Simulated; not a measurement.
# BeSi2, PBE: a self-consistent calculation at fixed positions

Program: an electronic-structure code (development build), plane waves with its own PAW datasets. The cell is disordered. It was generated, and needn't be a real material.

## Input

Lengths are in Å, energies in eV and positions fractional. Keys for the starting density, mixing and convergence are left out.

```yaml
crystal:
  lattice:
    - [4.173221, 0.199663, -0.255322]
    - [-0.277851, 3.690976, -0.403468]
    - [-0.296037, -0.676952, 3.330792]
  atoms:
    - { symbol: Be, position: [0.706677, 0.576905, 0.075711] }
    - { symbol: Si, position: [0.963078, 0.005286, 0.756763] }
    - { symbol: Si, position: [0.280218, 0.441123, 0.446674] }
kpoints:
  mp_grid: { grid: [5, 5, 6], shift: [0.5, 0.5, 0.5] }
magnetization:
  spin_polarized: false
scf:
  occupations: { method: fermi_dirac }
  lower_state_search: "off"
hamiltonian:
  pseudopotentials: { kind: paw }
  xc: pbe
basis:
  ecutwfc: 420
```

## Result

- Free energy: -1362.5485 eV per cell, -454.1828 eV per atom (its zero depends on the PAW datasets)
- Energy extrapolated to zero smearing: -1362.5255 eV per cell
- Valence electrons: 10
- k-points at the start of the run: 75
- Spin: not polarised

Electrons near each atom are the smooth valence density's integral over a sphere (radii in Å: Be 1.31, Si 1.40). The spheres may overlap, only waves up to 11 Å⁻¹ are summed, and the values aren't ionic charges.

| Atom | Electrons |
|---|---|
| Be 1 | 1.73 |
| Si 2 | 3.21 |
| Si 3 | 3.14 |

Long-wave Fourier components of the smooth valence density, as its integral over the cell times exp(-iG·r), in electrons:

| h k l | d, Å | Re | Im |
|---|---|---|---|
| 1 0 0 | 4.125 | 1.31 | -0.53 |
| 0 1 0 | 3.548 | -0.57 | -0.24 |
| 0 0 1 | 3.212 | -0.55 | 0.58 |
| 0 1 -1 | 2.849 | 0.43 | -0.85 |
| 1 -1 0 | 2.789 | 1.48 | 0.59 |
| 1 0 -1 | 2.772 | 0.33 | 0.21 |
| 1 1 0 | 2.600 | 0.42 | 0.41 |
| 1 1 -1 | 2.454 | 0.09 | -1.03 |
| 1 0 1 | 2.349 | -0.09 | 0.81 |
| 1 -1 1 | 2.248 | -0.07 | -0.13 |
| 0 1 1 | 2.087 | 0.05 | 0.12 |
| 2 0 0 | 2.062 | 0.02 | 0.03 |
| 1 -1 -1 | 1.988 | -0.03 | 0.07 |
| 2 0 -1 | 1.887 | -0.07 | 0.21 |

This state isn't known to be the ground state.
